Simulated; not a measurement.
# La5TbNi4O12, revPBE: a self-consistent calculation at fixed positions

Program: an electronic-structure code (development build), plane waves with its own PAW datasets. The cell is a crystal's, with a point defect. It was generated, and needn't be a real material.

## Input

Lengths are in Å, energies in eV and positions fractional. Keys for the starting density, mixing and convergence are left out.

```yaml
crystal:
  lattice:
    - [0.111627, 7.414274, -0.027173]
    - [3.853937, 0.055814, 0.022897]
    - [1.899155, 1.914538, -9.427471]
  atoms:
    - { symbol: La, position: [0.255998, 0.516198, 0.000708] }
    - { symbol: La, position: [0.756314, 0.494796, 0.997709] }
    - { symbol: La, position: [0.154233, 0.324745, 0.373186] }
    - { symbol: La, position: [0.648374, 0.308903, 0.368226] }
    - { symbol: Tb, position: [0.352258, 0.670706, 0.630636] }
    - { symbol: La, position: [0.850229, 0.67783, 0.630553] }
    - { symbol: Ni, position: [0.046148, 0.108045, 0.824342] }
    - { symbol: Ni, position: [0.539408, 0.078716, 0.834264] }
    - { symbol: Ni, position: [0.45672, 0.921952, 0.162185] }
    - { symbol: Ni, position: [0.955841, 0.92664, 0.163193] }
    - { symbol: O, position: [0.36365, 0.240743, 0.501241] }
    - { symbol: O, position: [0.879617, 0.264984, 0.504131] }
    - { symbol: O, position: [0.118933, 0.735361, 0.506237] }
    - { symbol: O, position: [0.628492, 0.751767, 0.506643] }
    - { symbol: O, position: [0.279344, 0.08607, 0.834078] }
    - { symbol: O, position: [0.795963, 0.102254, 0.832523] }
    - { symbol: O, position: [0.048237, 0.593254, 0.830846] }
    - { symbol: O, position: [0.542256, 0.584297, 0.831641] }
    - { symbol: O, position: [0.20257, 0.939713, 0.171523] }
    - { symbol: O, position: [0.698769, 0.903608, 0.176573] }
    - { symbol: O, position: [0.461223, 0.407046, 0.166967] }
    - { symbol: O, position: [0.955057, 0.417292, 0.164163] }
kpoints:
  mp_grid: { grid: [3, 5, 2], shift: [0.0, 0.0, 0.0] }
magnetization:
  spin_polarized: false
scf:
  occupations: { method: methfessel_paxton, width: 0.1829 }
  lower_state_search: "off"
hamiltonian:
  pseudopotentials: { kind: paw }
  xc: revpbe
total_charge: 1
basis:
  ecutwfc: 420
```

## Result

- Free energy: -71462.8112 eV per cell, -3248.3096 eV per atom (its zero depends on the PAW datasets)
- Energy extrapolated to zero smearing: -71462.8322 eV per cell
- Valence electrons: 217
- k-points at the start of the run: 16
- Spin: not polarised

Electrons near each atom are the smooth valence density's integral over a sphere (radii in Å: La 1.40, Tb 1.40, Ni 1.38, O 0.95). The spheres may overlap, only waves up to 11 Å⁻¹ are summed, and the values aren't ionic charges.

| Atom | Electrons |
|---|---|
| La 1 | 8.44 |
| La 2 | 8.45 |
| La 3 | 8.57 |
| La 4 | 8.42 |
| Tb 5 | 16.95 |
| La 6 | 8.64 |
| Ni 7 | 18.73 |
| Ni 8 | 18.26 |
| Ni 9 | 18.52 |
| Ni 10 | 18.42 |
| O 11 | 5.79 |
| O 12 | 5.82 |
| O 13 | 5.81 |
| O 14 | 5.79 |
| O 15 | 5.77 |
| O 16 | 5.76 |
| O 17 | 5.73 |
| O 18 | 5.73 |
| O 19 | 5.75 |
| O 20 | 5.75 |
| O 21 | 5.74 |
| O 22 | 5.74 |

Long-wave Fourier components of the smooth valence density, as its integral over the cell times exp(-iG·r), in electrons:

| h k l | d, Å | Re | Im |
|---|---|---|---|
| 0 0 1 | 9.431 | 21.3 | 7.48 |
| 1 0 0 | 7.263 | -4.33 | -7.46 |
| 1 0 1 | 6.406 | 7.60 | 2.23 |
| 1 0 -1 | 5.268 | -3.72 | 6.67 |
| 0 0 2 | 4.716 | -20.3 | -10.4 |
| 1 0 2 | 4.374 | -5.94 | 4.24 |
| 0 1 0 | 3.784 | 25.4 | 3.39 |
| 0 1 1 | 3.766 | 29.4 | -10.3 |
| 2 0 1 | 3.642 | 26.7 | -5.08 |
| 1 0 -2 | 3.637 | 5.10 | -3.30 |
| 2 0 0 | 3.631 | 30.2 | 7.05 |
| 1 1 1 | 3.444 | -1.30 | 4.38 |
| 1 -1 0 | 3.368 | -3.89 | 8.94 |
| 1 1 0 | 3.343 | 4.52 | -4.25 |

This state isn't known to be the ground state.
